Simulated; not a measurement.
# Cu4Ga4Se8, a composed functional: a self-consistent calculation at fixed positions

Program: an electronic-structure code (development build), plane waves with its own PAW datasets. The cell is a slab in vacuum. It was generated, and needn't be a real material.

## Input

Lengths are in Å, energies in eV and positions fractional. Keys for the starting density, mixing and convergence are left out.

```yaml
crystal:
  lattice:
    - [6.671712, 0.0, 0.0]
    - [2.597821, 5.132753, 0.0]
    - [0.0, 0.0, 20.422224]
  atoms:
    - { symbol: Cu, position: [0.446269, 0.766612, 0.233801] }
    - { symbol: Cu, position: [0.904714, 0.526419, 0.479851] }
    - { symbol: Cu, position: [0.58815, 0.704819, 0.045384] }
    - { symbol: Cu, position: [0.075865, 0.459034, 0.294814] }
    - { symbol: Ga, position: [0.20324, 0.385561, 0.105966] }
    - { symbol: Ga, position: [0.676244, 0.164643, 0.36085] }
    - { symbol: Ga, position: [0.81108, 0.082188, 0.171329] }
    - { symbol: Ga, position: [0.283655, 0.84391, 0.423129] }
    - { symbol: Se, position: [0.905233, 0.287013, 0.087427] }
    - { symbol: Se, position: [0.368874, 0.078448, 0.328274] }
    - { symbol: Se, position: [0.298741, 0.570927, 0.010318] }
    - { symbol: Se, position: [0.77178, 0.304365, 0.262441] }
    - { symbol: Se, position: [0.12375, 0.70101, 0.201297] }
    - { symbol: Se, position: [0.5881, 0.450037, 0.446405] }
    - { symbol: Se, position: [0.519002, 0.005742, 0.141164] }
    - { symbol: Se, position: [0.980017, 0.78353, 0.390303] }
kpoints:
  mp_grid: { grid: [3, 4, 1], shift: [0.5, 0.5, 0.0] }
magnetization:
  spin_polarized: false
scf:
  occupations: { method: fermi_dirac }
  lower_state_search: "off"
hamiltonian:
  pseudopotentials: { kind: paw }
  xc:
    exchange: { pbe: { weight: 1.0, kappa: 1.166, mu: 0.1367 } }
    correlation: { pbe: { weight: 1.0, beta: 0.0408 } }
basis:
  ecutwfc: 420
```

## Result

- Free energy: -84884.3949 eV per cell, -5305.2747 eV per atom (its zero depends on the PAW datasets)
- Energy extrapolated to zero smearing: -84884.2824 eV per cell
- Valence electrons: 256
- k-points at the start of the run: 6
- Spin: not polarised

Electrons near each atom are the smooth valence density's integral over a sphere (radii in Å: Cu 1.40, Ga 1.40, Se 1.40). The spheres may overlap, only waves up to 11 Å⁻¹ are summed, and the values aren't ionic charges.

| Atom | Electrons |
|---|---|
| Cu 1 | 18.38 |
| Cu 2 | 18.14 |
| Cu 3 | 18.23 |
| Cu 4 | 18.50 |
| Ga 5 | 12.17 |
| Ga 6 | 12.39 |
| Ga 7 | 12.60 |
| Ga 8 | 12.09 |
| Se 9 | 15.12 |
| Se 10 | 15.13 |
| Se 11 | 14.88 |
| Se 12 | 15.27 |
| Se 13 | 15.16 |
| Se 14 | 15.17 |
| Se 15 | 15.22 |
| Se 16 | 15.21 |

Long-wave Fourier components of the smooth valence density, as its integral over the cell times exp(-iG·r), in electrons:

| h k l | d, Å | Re | Im |
|---|---|---|---|
| 0 0 1 | 20.422 | 0.96 | -161 |
| 0 0 2 | 10.211 | -1.49 | 1.17 |
| 0 0 3 | 6.807 | 1.14 | -43.6 |
| 1 0 0 | 5.953 | -3.57 | 2.83 |
| 1 0 1 | 5.715 | -20.4 | -12.8 |
| 1 0 -1 | 5.715 | -18.6 | -12.9 |
| 1 1 0 | 5.226 | 1.19 | -11.2 |
| 1 0 2 | 5.143 | -0.85 | 15.2 |
| 1 0 -2 | 5.143 | -9.31 | 2.90 |
| 0 1 0 | 5.133 | -32.0 | 13.6 |
| 0 0 4 | 5.106 | 12.0 | 1.17 |
| 1 1 1 | 5.063 | -0.06 | -2.27 |
| 1 1 -1 | 5.063 | 1.48 | -4.05 |
| 0 1 1 | 4.978 | 2.22 | 0.68 |

This state isn't known to be the ground state.
